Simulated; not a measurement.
# In2SrTe2, PBE with spin-orbit coupling: a self-consistent calculation at fixed positions

Program: an electronic-structure code (development build), plane waves with its own PAW datasets. The cell is a known structure type with other elements put in, at an estimated volume. It was generated, and needn't be a real material.

## Input

Lengths are in Å, energies in eV and positions fractional. Keys for the starting density, mixing and convergence are left out.

```yaml
crystal:
  lattice:
    - [2.479747, 4.295044, 0.0]
    - [-2.479747, 4.295044, 0.0]
    - [0.0, 0.0, 8.503881]
  atoms:
    - { symbol: In, position: [0.3333, 0.3334, 0.6311] }
    - { symbol: In, position: [0.6667, 0.6666, 0.3689] }
    - { symbol: Sr, position: [0.0, 0.0, 0.0] }
    - { symbol: Te, position: [0.3333, 0.3334, 0.2688] }
    - { symbol: Te, position: [0.6667, 0.6666, 0.7312] }
kpoints:
  mp_grid: { grid: [4, 4, 2], shift: [0.0, 0.0, 0.5] }
magnetization:
  noncollinear: true
  spin_orbit: true
scf:
  occupations: { method: methfessel_paxton, width: 0.0227 }
hamiltonian:
  pseudopotentials: { kind: paw_fr }
  xc: pbe
basis:
  ecutwfc: 420
```

## Result

- Free energy: -28711.5767 eV per cell, -5742.3153 eV per atom (its zero depends on the PAW datasets)
- Energy extrapolated to zero smearing: -28711.5767 eV per cell
- Valence electrons: 68
- k-points at the start of the run: 10
- Spin: spinor wavefunctions, with every site's spin moment under 0.01 μB

Electrons near each atom are the smooth valence density's integral over a sphere (radii in Å: In 1.40, Sr 1.40, Te 1.40). The spheres may overlap, only waves up to 11 Å⁻¹ are summed, and the values aren't ionic charges.

| Atom | Electrons |
|---|---|
| In 1 | 11.45 |
| In 2 | 11.45 |
| Sr 3 | 7.93 |
| Te 4 | 14.15 |
| Te 5 | 14.15 |

Long-wave Fourier components of the smooth valence density, as its integral over the cell times exp(-iG·r), in electrons:

| h k l | d, Å | Re | Im |
|---|---|---|---|
| 0 0 1 | 8.504 | -11.0 | 0.00 |
| 0 1 0 | 4.295 | -15.4 | 0.00 |
| 1 0 0 | 4.295 | -15.4 | 0.00 |
| 1 1 0 | 4.295 | -15.4 | 0.00 |
| 0 0 2 | 4.252 | -18.6 | 0.00 |
| 0 1 1 | 3.834 | 5.34 | 0.00 |
| 0 1 -1 | 3.834 | 21.3 | 0.00 |
| 1 0 1 | 3.834 | 5.33 | 0.00 |
| 1 0 -1 | 3.834 | 21.3 | 0.00 |
| 1 1 1 | 3.834 | 21.3 | 0.00 |
| 1 1 -1 | 3.834 | 5.33 | 0.00 |
| 0 1 2 | 3.022 | 5.00 | 0.00 |
| 0 1 -2 | 3.022 | 23.7 | 0.00 |
| 1 0 2 | 3.022 | 4.99 | 0.00 |

This state isn't known to be the ground state.
